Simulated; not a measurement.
# FeSiTe4, a composed functional: a self-consistent calculation at fixed positions

Program: an electronic-structure code (development build), plane waves with its own PAW datasets. The cell is a crystal's, with a point defect. It was generated, and needn't be a real material.

## Input

Lengths are in Å, energies in eV and positions fractional. Keys for the starting density, mixing and convergence are left out.

```yaml
crystal:
  lattice:
    - [3.959823, 0.041678, 0.048304]
    - [0.057823, 5.445884, 0.031019]
    - [0.078561, 0.036363, 6.211]
  atoms:
    - { symbol: Fe, position: [0.0462, 0.977751, 0.005147] }
    - { symbol: Si, position: [0.488246, 0.476428, 0.514572] }
    - { symbol: Te, position: [0.008886, 0.202517, 0.375718] }
    - { symbol: Te, position: [0.486048, 0.276703, 0.82726] }
    - { symbol: Te, position: [0.982207, 0.783876, 0.634559] }
    - { symbol: Te, position: [0.468865, 0.725171, 0.151833] }
kpoints:
  mp_grid: { grid: [5, 4, 3], shift: [0.5, 0.0, 0.5] }
magnetization:
  spin_polarized: false
scf:
  occupations: { method: gaussian, width: 0.2934 }
  lower_state_search: "off"
hamiltonian:
  pseudopotentials: { kind: paw }
  xc: { exchange: { rpw86: 0.7, slater: 0.3 }, correlation: pbesol }
basis:
  ecutwfc: 420
```

## Result

- Free energy: -32956.6979 eV per cell, -5492.7830 eV per atom (its zero depends on the PAW datasets)
- Energy extrapolated to zero smearing: -32956.6136 eV per cell
- Valence electrons: 84
- k-points at the start of the run: 31
- Spin: not polarised

Electrons near each atom are the smooth valence density's integral over a sphere (radii in Å: Fe 1.40, Si 1.40, Te 1.40). The spheres may overlap, only waves up to 11 Å⁻¹ are summed, and the values aren't ionic charges.

| Atom | Electrons |
|---|---|
| Fe 1 | 15.88 |
| Si 2 | 3.84 |
| Te 3 | 14.25 |
| Te 4 | 14.34 |
| Te 5 | 14.23 |
| Te 6 | 14.22 |

Long-wave Fourier components of the smooth valence density, as its integral over the cell times exp(-iG·r), in electrons:

| h k l | d, Å | Re | Im |
|---|---|---|---|
| 0 0 1 | 6.209 | 7.26 | 1.37 |
| 0 1 0 | 5.445 | 13.9 | 1.92 |
| 0 1 1 | 4.117 | 12.4 | 2.39 |
| 0 1 -1 | 4.071 | 5.73 | 5.22 |
| 1 0 0 | 3.958 | 10.8 | -6.50 |
| 1 0 1 | 3.376 | -13.8 | -6.31 |
| 1 0 -1 | 3.301 | -9.21 | -4.36 |
| 1 1 0 | 3.234 | 20.8 | -0.69 |
| 1 -1 0 | 3.170 | 20.6 | -4.90 |
| 0 0 2 | 3.105 | 3.16 | -2.07 |
| 1 1 1 | 2.900 | -17.9 | -5.41 |
| 1 -1 1 | 2.839 | 32.9 | -1.87 |
| 1 1 -1 | 2.837 | 37.6 | 0.63 |
| 1 -1 -1 | 2.808 | -20.8 | -5.77 |

This state isn't known to be the ground state.
